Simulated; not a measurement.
# Ag2CdBe, PBE: a self-consistent calculation at fixed positions

Program: an electronic-structure code (development build), plane waves with its own PAW datasets. The cell is a known structure type with other elements put in, then strained and with its atoms displaced. It was generated, and needn't be a real material.

## Input

Lengths are in Å, energies in eV and positions fractional. Keys for the starting density, mixing and convergence are left out.

```yaml
crystal:
  lattice:
    - [-0.024452, 3.287645, 3.300571]
    - [3.252875, -0.022685, 3.298805]
    - [3.186093, 3.219097, 0.044097]
  atoms:
    - { symbol: Ag, position: [0.272408, 0.259131, 0.197424] }
    - { symbol: Ag, position: [0.741847, 0.676636, 0.757873] }
    - { symbol: Cd, position: [0.996387, 0.95791, 0.03117] }
    - { symbol: Be, position: [0.534683, 0.461063, 0.547335] }
kpoints:
  mp_grid: { grid: [5, 5, 5], shift: [0.0, 0.5, 0.5] }
magnetization:
  spin_polarized: false
scf:
  occupations: { method: fermi_dirac }
  lower_state_search: "off"
hamiltonian:
  pseudopotentials: { kind: paw }
  xc: pbe
basis:
  ecutwfc: 420
```

## Result

- Free energy: -23527.2376 eV per cell, -5881.8094 eV per atom (its zero depends on the PAW datasets)
- Energy extrapolated to zero smearing: -23527.2194 eV per cell
- Valence electrons: 60
- k-points at the start of the run: 63
- Spin: not polarised

Electrons near each atom are the smooth valence density's integral over a sphere (radii in Å: Ag 1.40, Cd 1.40, Be 1.31). The spheres may overlap, only waves up to 11 Å⁻¹ are summed, and the values aren't ionic charges.

| Atom | Electrons |
|---|---|
| Ag 1 | 18.11 |
| Ag 2 | 18.11 |
| Cd 3 | 18.85 |
| Be 4 | 1.50 |

Long-wave Fourier components of the smooth valence density, as its integral over the cell times exp(-iG·r), in electrons:

| h k l | d, Å | Re | Im |
|---|---|---|---|
| 1 0 0 | 3.798 | 11.7 | 0.66 |
| 0 1 0 | 3.796 | 6.68 | 2.31 |
| 1 1 1 | 3.760 | 19.0 | 3.05 |
| 0 0 1 | 3.693 | 19.5 | -1.93 |
| 1 1 0 | 3.277 | -10.5 | 0.12 |
| 1 0 1 | 3.264 | -12.0 | -5.37 |
| 0 1 1 | 3.231 | -10.3 | -8.01 |
| 2 1 1 | 2.329 | 29.6 | 6.01 |
| 1 -1 0 | 2.329 | 29.9 | -7.50 |
| 1 2 1 | 2.316 | 26.2 | 12.4 |
| 0 1 -1 | 2.296 | 27.4 | 5.93 |
| 1 0 -1 | 2.285 | 29.0 | -1.13 |
| 1 1 2 | 2.264 | 28.1 | 7.07 |
| 2 0 1 | 1.988 | 9.11 | -1.34 |

This state isn't known to be the ground state.
